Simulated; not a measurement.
# Rh2MnGe, r2SCAN: a self-consistent calculation at fixed positions

Program: an electronic-structure code (development build), plane waves with its own PAW datasets. The cell is a known structure type with other elements put in, at an estimated volume. It was generated, and needn't be a real material.

## Input

Lengths are in Å, energies in eV and positions fractional. Keys for the starting density, mixing and convergence are left out.

```yaml
crystal:
  lattice:
    - [0.0, 3.011521, 3.011521]
    - [3.011521, 0.0, 3.011521]
    - [3.011521, 3.011521, 0.0]
  atoms:
    - { symbol: Rh, position: [0.25, 0.25, 0.25] }
    - { symbol: Rh, position: [0.75, 0.75, 0.75] }
    - { symbol: Mn, position: [0.0, 0.0, 0.0] }
    - { symbol: Ge, position: [0.5, 0.5, 0.5] }
kpoints:
  mp_grid: { grid: [5, 5, 5], shift: [0.0, 0.0, 0.0] }
magnetization:
  spin_polarized: false
scf:
  occupations: { method: gaussian, width: 0.0804 }
  lower_state_search: "off"
hamiltonian:
  pseudopotentials: { kind: paw }
  xc: r2scan
basis:
  ecutwfc: 500
```

## Result

- Free energy: -21036.7495 eV per cell, -5259.1874 eV per atom (its zero depends on the PAW datasets)
- Energy extrapolated to zero smearing: -21036.7319 eV per cell
- Valence electrons: 63
- k-points at the start of the run: 10
- Spin: not polarised

Electrons near each atom are the smooth valence density's integral over a sphere (radii in Å: Rh 1.40, Mn 1.40, Ge 1.40). The spheres may overlap, only waves up to 11 Å⁻¹ are summed, and the values aren't ionic charges.

| Atom | Electrons |
|---|---|
| Rh 1 | 16.49 |
| Rh 2 | 16.49 |
| Mn 3 | 14.66 |
| Ge 4 | 13.24 |

Long-wave Fourier components of the smooth valence density, as its integral over the cell times exp(-iG·r), in electrons:

| h k l | d, Å | Re | Im |
|---|---|---|---|
| 0 1 0 | 3.477 | 0.90 | 0.00 |
| 1 0 0 | 3.477 | 0.90 | 0.00 |
| 0 0 1 | 3.477 | 0.90 | 0.00 |
| 1 1 1 | 3.477 | 0.90 | 0.00 |
| 0 1 1 | 3.011 | -1.41 | 0.00 |
| 1 0 1 | 3.011 | -1.41 | 0.00 |
| 1 1 0 | 3.011 | -1.41 | 0.00 |
| 1 -1 0 | 2.130 | 30.2 | 0.00 |
| 0 1 -1 | 2.130 | 30.2 | 0.00 |
| 1 0 -1 | 2.130 | 30.2 | 0.00 |
| 1 2 1 | 2.130 | 30.2 | 0.00 |
| 2 1 1 | 2.130 | 30.2 | 0.00 |
| 1 1 2 | 2.130 | 30.2 | 0.00 |
| 0 2 1 | 1.816 | 0.04 | 0.00 |

This state isn't known to be the ground state.
